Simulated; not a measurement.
# Eu2Cl6, PBE: a self-consistent calculation at fixed positions

Program: an electronic-structure code (development build), plane waves with its own PAW datasets. The cell is a known structure type with other elements put in, at an estimated volume. It was generated, and needn't be a real material. It carries a charge of +1 e.

## Input

Lengths are in Å, energies in eV and positions fractional. Keys for the starting density, mixing and convergence are left out.

```yaml
crystal:
  lattice:
    - [6.61472538, 0.0, 0.0]
    - [-3.30736319, 5.72852351, 0.0]
    - [0.0, -3.81901203, 6.15058009]
  atoms:
    - { symbol: Eu, position: [0.3333, 0.6666, 0.9999] }
    - { symbol: Eu, position: [0.6667, 0.3334, 0.0001] }
    - { symbol: Cl, position: [0.7334, 0.1572, 0.2373] }
    - { symbol: Cl, position: [0.0801, 0.8135, 0.2373] }
    - { symbol: Cl, position: [0.4238, 0.5039, 0.2373] }
    - { symbol: Cl, position: [0.2666, 0.8428, 0.7627] }
    - { symbol: Cl, position: [0.9199, 0.1865, 0.7627] }
    - { symbol: Cl, position: [0.5762, 0.4961, 0.7627] }
kpoints:
  mp_grid: { grid: [4, 4, 3], shift: [0.0, 0.0, 0.5] }
magnetization:
  spin_polarized: true
scf:
  occupations: { method: gaussian, width: 0.1177 }
hamiltonian:
  pseudopotentials: { kind: paw }
  xc: pbe
total_charge: 1
basis:
  ecutwfc: 420
```

## Result

- Free energy: -24027.7182 eV per cell, -3003.4648 eV per atom (its zero depends on the PAW datasets)
- Energy extrapolated to zero smearing: -24027.6870 eV per cell
- Valence electrons: 75
- k-points at the start of the run: 26
- Spin: collinear
- Total spin moment of the cell: about 11.0 μB

Electrons near each atom are the smooth valence density's integral over a sphere (radii in Å: Eu 1.40, Cl 1.28). The spheres may overlap, only waves up to 11 Å⁻¹ are summed, and the values aren't ionic charges. The spin moments are the program's own, from other spheres that don't overlap.

| Atom | Electrons | Spin moment, μB |
|---|---|---|
| Eu 1 | 14.75 | 6.02 |
| Eu 2 | 14.75 | 6.02 |
| Cl 3 | 6.18 | -0.19 |
| Cl 4 | 6.18 | -0.19 |
| Cl 5 | 6.17 | -0.19 |
| Cl 6 | 6.18 | -0.19 |
| Cl 7 | 6.18 | -0.19 |
| Cl 8 | 6.17 | -0.19 |

Long-wave Fourier components of the smooth valence density, as the integral over the cell of the density times exp(-iG·r), in electrons:

| h k l | d, Å | Re | Im |
|---|---|---|---|
| 0 0 1 | 6.151 | 31.3 | 0.00 |
| 1 0 0 | 5.471 | -14.9 | 0.00 |
| 0 1 -1 | 5.471 | -14.9 | 0.00 |
| 1 -1 0 | 5.471 | -14.9 | 0.00 |
| 0 1 0 | 4.867 | -13.6 | 0.00 |
| 1 0 -1 | 4.867 | -13.6 | 0.00 |
| 1 -1 1 | 4.867 | -13.6 | 0.00 |
| 1 0 1 | 3.593 | -10.6 | 0.00 |
| 0 1 -2 | 3.593 | -10.6 | 0.00 |
| 1 -1 -1 | 3.593 | -10.6 | 0.00 |
| 1 -2 1 | 3.307 | 8.93 | 0.00 |
| 2 -1 0 | 3.307 | 8.93 | 0.00 |
| 1 1 -1 | 3.307 | 8.93 | 0.00 |
| 0 1 1 | 3.102 | -9.05 | 0.00 |

This state isn't known to be the ground state.
